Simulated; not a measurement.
# WSe, r2SCAN: a self-consistent calculation at fixed positions

Program: an electronic-structure code (development build), plane waves with its own PAW datasets. The cell is a known structure type with other elements put in, at an estimated volume. It was generated, and needn't be a real material.

## Input

Lengths are in Å, energies in eV and positions fractional. Keys for the starting density, mixing and convergence are left out.

```yaml
crystal:
  lattice:
    - [0.0, 2.785149, 2.785149]
    - [2.785149, 0.0, 2.785149]
    - [2.785149, 2.785149, 0.0]
  atoms:
    - { symbol: W, position: [0.0, 0.0, 0.0] }
    - { symbol: Se, position: [0.5, 0.5, 0.5] }
kpoints:
  mp_grid: { grid: [6, 6, 6], shift: [0.0, 0.0, 0.0] }
magnetization:
  spin_polarized: false
scf:
  occupations: { method: fermi_dirac, width: 0.0428 }
  lower_state_search: "off"
hamiltonian:
  pseudopotentials: { kind: paw }
  xc: r2scan
basis:
  ecutwfc: 500
```

## Result

- Free energy: -15872.3222 eV per cell, -7936.1611 eV per atom (its zero depends on the PAW datasets)
- Energy extrapolated to zero smearing: -15872.3117 eV per cell
- Valence electrons: 30
- k-points at the start of the run: 16
- Spin: not polarised

Electrons near each atom are the smooth valence density's integral over a sphere (radii in Å: W 1.40, Se 1.40). The spheres may overlap, only waves up to 11 Å⁻¹ are summed, and the values aren't ionic charges.

| Atom | Electrons |
|---|---|
| W 1 | 12.03 |
| Se 2 | 15.12 |

Long-wave Fourier components of the smooth valence density, as its integral over the cell times exp(-iG·r), in electrons:

| h k l | d, Å | Re | Im |
|---|---|---|---|
| 0 0 1 | 3.216 | -3.47 | 0.00 |
| 0 1 0 | 3.216 | -3.47 | 0.00 |
| 1 0 0 | 3.216 | -3.47 | 0.00 |
| 1 1 1 | 3.216 | -3.47 | 0.00 |
| 0 1 1 | 2.785 | 17.0 | 0.00 |
| 1 0 1 | 2.785 | 17.0 | 0.00 |
| 1 1 0 | 2.785 | 17.0 | 0.00 |
| 0 1 -1 | 1.969 | 11.5 | 0.00 |
| 1 0 -1 | 1.969 | 11.5 | 0.00 |
| 1 1 2 | 1.969 | 11.5 | 0.00 |
| 1 2 1 | 1.969 | 11.5 | 0.00 |
| 1 -1 0 | 1.969 | 11.5 | 0.00 |
| 2 1 1 | 1.969 | 11.5 | 0.00 |
| 0 1 2 | 1.679 | -3.76 | 0.00 |

This state isn't known to be the ground state.
